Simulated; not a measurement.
# Fe5Y, r2SCAN: a self-consistent calculation at fixed positions

Program: an electronic-structure code (development build), plane waves with its own PAW datasets. The cell is strained, with displaced atoms. It was generated, and needn't be a real material.

## Input

Lengths are in Å, energies in eV and positions fractional. Keys for the starting density, mixing and convergence are left out.

```yaml
crystal:
  lattice:
    - [2.418874, 4.215405, 0.097672]
    - [-2.502785, 4.263852, 0.104414]
    - [-0.00562, 0.097269, 4.110106]
  atoms:
    - { symbol: Fe, position: [0.482051, 0.454604, 0.532326] }
    - { symbol: Fe, position: [0.49414, 0.997048, 0.498917] }
    - { symbol: Fe, position: [0.985549, 0.514078, 0.480676] }
    - { symbol: "Y", position: [0.974456, 0.063518, 0.987894] }
    - { symbol: Fe, position: [0.293372, 0.368057, 0.974184] }
    - { symbol: Fe, position: [0.670754, 0.653512, 0.993409] }
kpoints:
  mp_grid: { grid: [4, 4, 5], shift: [0.0, 0.0, 0.5] }
magnetization:
  spin_polarized: false
scf:
  occupations: { method: fermi_dirac }
  lower_state_search: "off"
hamiltonian:
  pseudopotentials: { kind: paw }
  xc: r2scan
basis:
  ecutwfc: 500
```

## Result

- Free energy: -26284.0324 eV per cell, -4380.6721 eV per atom (its zero depends on the PAW datasets)
- Energy extrapolated to zero smearing: -26283.8089 eV per cell
- Valence electrons: 91
- k-points at the start of the run: 42
- Spin: not polarised

Electrons near each atom are the smooth valence density's integral over a sphere (radii in Å: Fe 1.40, Y 1.40). The spheres may overlap, only waves up to 11 Å⁻¹ are summed, and the values aren't ionic charges.

| Atom | Electrons |
|---|---|
| Fe 1 | 16.18 |
| Fe 2 | 15.93 |
| Fe 3 | 16.08 |
| Y 4 | 9.03 |
| Fe 5 | 16.14 |
| Fe 6 | 15.91 |

Long-wave Fourier components of the smooth valence density, as its integral over the cell times exp(-iG·r), in electrons:

| h k l | d, Å | Re | Im |
|---|---|---|---|
| 0 1 0 | 4.292 | -22.8 | -4.11 |
| 1 1 0 | 4.235 | -20.4 | 2.08 |
| 1 0 0 | 4.219 | -16.1 | -0.74 |
| 0 0 1 | 4.107 | -5.93 | 4.22 |
| 1 1 1 | 3.021 | 4.51 | -2.81 |
| 0 1 1 | 3.006 | 3.20 | -1.12 |
| 1 0 1 | 2.975 | 9.55 | -3.26 |
| 0 1 -1 | 2.930 | -0.72 | 3.04 |
| 1 0 -1 | 2.911 | 6.04 | 4.54 |
| 1 1 -1 | 2.881 | 8.07 | -8.15 |
| 1 2 0 | 2.470 | 15.2 | -10.8 |
| 1 -1 0 | 2.461 | 12.2 | 1.87 |
| 2 1 0 | 2.429 | 14.8 | -2.15 |
| 1 2 1 | 2.158 | 28.5 | 4.27 |

This state isn't known to be the ground state.
